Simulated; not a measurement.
# Sb2RhCl6, a composed functional: a self-consistent calculation at fixed positions

Program: an electronic-structure code (development build), plane waves with its own PAW datasets. The cell is a known structure type with other elements put in, at an estimated volume. It was generated, and needn't be a real material.

## Input

Lengths are in Å, energies in eV and positions fractional. Keys for the starting density, mixing and convergence are left out.

```yaml
crystal:
  lattice:
    - [0.0, 4.69674224, 4.69674224]
    - [4.69674224, 0.0, 4.69674224]
    - [4.69674224, 4.69674224, 0.0]
  atoms:
    - { symbol: Sb, position: [0.25, 0.25, 0.25] }
    - { symbol: Sb, position: [0.75, 0.75, 0.75] }
    - { symbol: Rh, position: [0.0, 0.0, 0.0] }
    - { symbol: Cl, position: [0.76, 0.24, 0.24] }
    - { symbol: Cl, position: [0.24, 0.76, 0.24] }
    - { symbol: Cl, position: [0.24, 0.76, 0.76] }
    - { symbol: Cl, position: [0.76, 0.24, 0.76] }
    - { symbol: Cl, position: [0.24, 0.24, 0.76] }
    - { symbol: Cl, position: [0.76, 0.76, 0.24] }
kpoints:
  mp_grid: { grid: [4, 4, 4], shift: [0.0, 0.0, 0.0] }
magnetization:
  spin_polarized: false
scf:
  occupations: { method: fermi_dirac, width: 0.061 }
  lower_state_search: "off"
hamiltonian:
  pseudopotentials: { kind: paw }
  xc: { exchange: r2scan, correlation: pbe }
total_charge: -2
basis:
  ecutwfc: 500
```

## Result

- Free energy: -25900.9034 eV per cell, -2877.8782 eV per atom (its zero depends on the PAW datasets)
- Energy extrapolated to zero smearing: -25900.8408 eV per cell
- Valence electrons: 91
- k-points at the start of the run: 8
- Spin: not polarised

Electrons near each atom are the smooth valence density's integral over a sphere (radii in Å: Sb 1.40, Rh 1.40, Cl 1.28). The spheres may overlap, only waves up to 11 Å⁻¹ are summed, and the values aren't ionic charges.

| Atom | Electrons |
|---|---|
| Sb 1 | 12.90 |
| Sb 2 | 12.90 |
| Rh 3 | 16.90 |
| Cl 4 | 6.35 |
| Cl 5 | 6.35 |
| Cl 6 | 6.35 |
| Cl 7 | 6.35 |
| Cl 8 | 6.35 |
| Cl 9 | 6.35 |

Long-wave Fourier components of the smooth valence density, as its integral over the cell times exp(-iG·r), in electrons:

| h k l | d, Å | Re | Im |
|---|---|---|---|
| 0 0 1 | 5.423 | 16.6 | 0.00 |
| 0 1 0 | 5.423 | 16.6 | 0.00 |
| 1 0 0 | 5.423 | 16.6 | 0.00 |
| 1 1 1 | 5.423 | 16.6 | 0.00 |
| 0 1 1 | 4.697 | 1.02 | 0.00 |
| 1 0 1 | 4.697 | 1.02 | 0.00 |
| 1 1 0 | 4.697 | 1.02 | 0.00 |
| 0 1 -1 | 3.321 | 22.6 | 0.00 |
| 1 0 -1 | 3.321 | 22.6 | 0.00 |
| 1 1 2 | 3.321 | 22.6 | 0.00 |
| 1 2 1 | 3.321 | 22.6 | 0.00 |
| 1 -1 0 | 3.321 | 22.6 | 0.00 |
| 2 1 1 | 3.321 | 22.6 | 0.00 |
| 0 1 2 | 2.832 | 9.76 | 0.00 |

This state isn't known to be the ground state.
